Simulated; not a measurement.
# Pb3Na, r2SCAN: a self-consistent calculation at fixed positions

Program: an electronic-structure code (development build), plane waves with its own PAW datasets. The cell is a known structure type with other elements put in, then strained and with its atoms displaced. It was generated, and needn't be a real material.

## Input

Lengths are in Å, energies in eV and positions fractional. Keys for the starting density, mixing and convergence are left out.

```yaml
crystal:
  lattice:
    - [4.660091, -0.019264, 0.066023]
    - [-0.019264, 4.71111, -0.040152]
    - [0.066023, -0.040152, 4.813533]
  atoms:
    - { symbol: Pb, position: [0.0563, 0.405981, 0.543975] }
    - { symbol: Pb, position: [0.552626, 0.009293, 0.505872] }
    - { symbol: Pb, position: [0.547283, 0.436509, 0.055947] }
    - { symbol: Na, position: [0.997819, 0.042091, 0.065379] }
kpoints:
  mp_grid: { grid: [4, 4, 4], shift: [0.0, 0.0, 0.0] }
magnetization:
  spin_polarized: false
scf:
  occupations: { method: fermi_dirac, width: 0.0421 }
  lower_state_search: "off"
hamiltonian:
  pseudopotentials: { kind: paw }
  xc: r2scan
basis:
  ecutwfc: 500
```

## Result

- Free energy: -37250.7898 eV per cell, -9312.6974 eV per atom (its zero depends on the PAW datasets)
- Energy extrapolated to zero smearing: -37250.7829 eV per cell
- Valence electrons: 51
- k-points at the start of the run: 36
- Spin: not polarised

Electrons near each atom are the smooth valence density's integral over a sphere (radii in Å: Pb 1.40, Na 1.40). The spheres may overlap, only waves up to 11 Å⁻¹ are summed, and the values aren't ionic charges.

| Atom | Electrons |
|---|---|
| Pb 1 | 12.12 |
| Pb 2 | 12.14 |
| Pb 3 | 12.09 |
| Na 4 | 8.42 |

Long-wave Fourier components of the smooth valence density, as the integral over the cell of the density times exp(-iG·r), in electrons:

| h k l | d, Å | Re | Im |
|---|---|---|---|
| 0 0 1 | 4.812 | -3.90 | -3.45 |
| 0 1 0 | 4.710 | -0.54 | -12.6 |
| 1 0 0 | 4.659 | -2.51 | 2.97 |
| 0 1 -1 | 3.394 | -2.28 | 1.85 |
| 1 0 1 | 3.394 | 0.72 | 4.35 |
| 0 1 1 | 3.338 | -3.33 | -1.39 |
| 1 -1 0 | 3.325 | 0.11 | 5.56 |
| 1 0 -1 | 3.301 | -2.33 | 0.66 |
| 1 1 0 | 3.299 | -0.80 | 0.30 |
| 1 -1 1 | 2.777 | 18.7 | -15.3 |
| 1 1 1 | 2.731 | 24.4 | -8.63 |
| 1 1 -1 | 2.711 | 24.3 | 4.90 |
| 1 -1 -1 | 2.696 | 22.7 | -3.86 |
| 0 0 2 | 2.406 | 18.9 | -11.5 |

This state isn't known to be the ground state.
